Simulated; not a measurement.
# AuAs5Cu, r2SCAN +U: a self-consistent calculation at fixed positions

Program: an electronic-structure code (development build), plane waves with its own PAW datasets. The cell is a known structure type with other elements put in, at an estimated volume. It was generated, and needn't be a real material.

## Input

Lengths are in Å, energies in eV and positions fractional. Keys for the starting density, mixing and convergence are left out.

```yaml
crystal:
  lattice:
    - [6.447234, 0.0, 0.0]
    - [0.037442, 5.798435, 0.0]
    - [-0.658233, -1.301163, 4.063458]
  atoms:
    - { symbol: Au, position: [0.0, 0.0, 0.0] }
    - { symbol: As, position: [0.1389, 0.2717, 0.8031] }
    - { symbol: As, position: [0.8611, 0.7283, 0.1969] }
    - { symbol: As, position: [0.5, 0.5, 0.5] }
    - { symbol: As, position: [0.686, 0.1416, 0.8871] }
    - { symbol: As, position: [0.314, 0.8584, 0.1129] }
    - { symbol: Cu, position: [0.5, 0.5, 0.0] }
kpoints:
  mp_grid: { grid: [3, 3, 5], shift: [0.5, 0.0, 0.0] }
magnetization:
  spin_polarized: false
scf:
  occupations: { method: fermi_dirac }
  lower_state_search: "off"
hamiltonian:
  pseudopotentials: { kind: paw }
  xc: r2scan
  hubbard:
    projectors: all-electron-ortho-atomic
    sites: [{ species: Cu, l: d, u_eff: 2.08 }]
basis:
  ecutwfc: 500
```

## Result

- Free energy: -44110.3681 eV per cell, -6301.4812 eV per atom (its zero depends on the PAW datasets)
- Energy extrapolated to zero smearing: -44110.2936 eV per cell
- Valence electrons: 113
- k-points at the start of the run: 23
- Spin: not polarised

Electrons near each atom are the smooth valence density's integral over a sphere (radii in Å: Au 1.40, As 1.40, Cu 1.40). The spheres may overlap, only waves up to 11 Å⁻¹ are summed, and the values aren't ionic charges.

| Atom | Electrons |
|---|---|
| Au 1 | 18.67 |
| As 2 | 14.04 |
| As 3 | 14.04 |
| As 4 | 14.11 |
| As 5 | 14.14 |
| As 6 | 14.14 |
| Cu 7 | 19.36 |

Eigenvalues of the Hubbard occupation matrices (for one spin):

- Cu 7 3d: 0.91 0.94 0.98 0.99 0.99

Long-wave Fourier components of the smooth valence density, as its integral over the cell times exp(-iG·r), in electrons:

| h k l | d, Å | Re | Im |
|---|---|---|---|
| 1 0 0 | 6.366 | -7.58 | 0.00 |
| 0 1 0 | 5.522 | -1.33 | 0.00 |
| 1 -1 0 | 4.261 | 36.1 | 0.00 |
| 1 1 0 | 4.087 | 33.4 | 0.00 |
| 0 0 1 | 4.064 | 44.3 | 0.00 |
| 0 1 -1 | 3.887 | -13.7 | 0.00 |
| 1 0 -1 | 3.700 | 4.29 | 0.00 |
| 1 1 -1 | 3.513 | 21.1 | 0.00 |
| 1 0 1 | 3.204 | 8.51 | 0.00 |
| 2 0 0 | 3.183 | 19.7 | 0.00 |
| 1 -1 1 | 3.152 | -11.8 | 0.00 |
| 0 1 1 | 2.880 | 43.1 | 0.00 |
| 2 -1 0 | 2.809 | 8.76 | 0.00 |
| 1 -1 -1 | 2.767 | 22.4 | 0.00 |

This state isn't known to be the ground state.
